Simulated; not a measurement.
# Te3, a composed functional: a self-consistent calculation at fixed positions

Program: an electronic-structure code (development build), plane waves with its own PAW datasets. The cell is strained, with displaced atoms. It was generated, and needn't be a real material.

## Input

Lengths are in Å, energies in eV and positions fractional. Keys for the starting density, mixing and convergence are left out.

```yaml
crystal:
  lattice:
    - [2.270403, 3.948472, 0.008902]
    - [-2.275487, 3.951413, 0.015651]
    - [-0.008977, 0.018855, 6.06089]
  atoms:
    - { symbol: Te, position: [0.320658, 0.71994, 0.179834] }
    - { symbol: Te, position: [0.049891, 0.250503, 0.856639] }
    - { symbol: Te, position: [0.694624, 0.040695, 0.528579] }
kpoints:
  mp_grid: { grid: [5, 5, 3], shift: [0.0, 0.5, 0.0] }
magnetization:
  spin_polarized: false
scf:
  occupations: { method: fermi_dirac }
  lower_state_search: "off"
hamiltonian:
  pseudopotentials: { kind: paw }
  xc: { exchange: r2scan, correlation: pbesol }
basis:
  ecutwfc: 500
```

## Result

- Free energy: -21012.5418 eV per cell, -7004.1806 eV per atom (its zero depends on the PAW datasets)
- Energy extrapolated to zero smearing: -21012.5325 eV per cell
- Valence electrons: 48
- k-points at the start of the run: 38
- Spin: not polarised

Electrons near each atom are the smooth valence density's integral over a sphere (radii in Å: Te 1.40). The spheres may overlap, only waves up to 11 Å⁻¹ are summed, and the values aren't ionic charges.

| Atom | Electrons |
|---|---|
| Te 1 | 13.93 |
| Te 2 | 13.93 |
| Te 3 | 13.89 |

Long-wave Fourier components of the smooth valence density, as its integral over the cell times exp(-iG·r), in electrons:

| h k l | d, Å | Re | Im |
|---|---|---|---|
| 0 0 1 | 6.061 | 0.86 | 0.77 |
| 1 1 0 | 3.950 | 6.39 | -2.33 |
| 0 1 0 | 3.942 | 8.76 | -2.99 |
| 1 0 0 | 3.938 | 2.04 | -3.05 |
| 1 1 1 | 3.319 | 6.56 | -28.5 |
| 0 1 1 | 3.313 | 6.87 | 3.92 |
| 1 0 1 | 3.303 | -0.01 | -4.33 |
| 1 0 -1 | 3.301 | 15.0 | -26.0 |
| 1 1 -1 | 3.300 | -0.27 | -5.44 |
| 0 1 -1 | 3.296 | -27.7 | -2.95 |
| 0 0 2 | 3.030 | 0.67 | -1.45 |
| 1 1 2 | 2.412 | 3.51 | 2.27 |
| 0 1 2 | 2.409 | 20.0 | -6.25 |
| 1 0 2 | 2.402 | -2.48 | 21.8 |

This state isn't known to be the ground state.
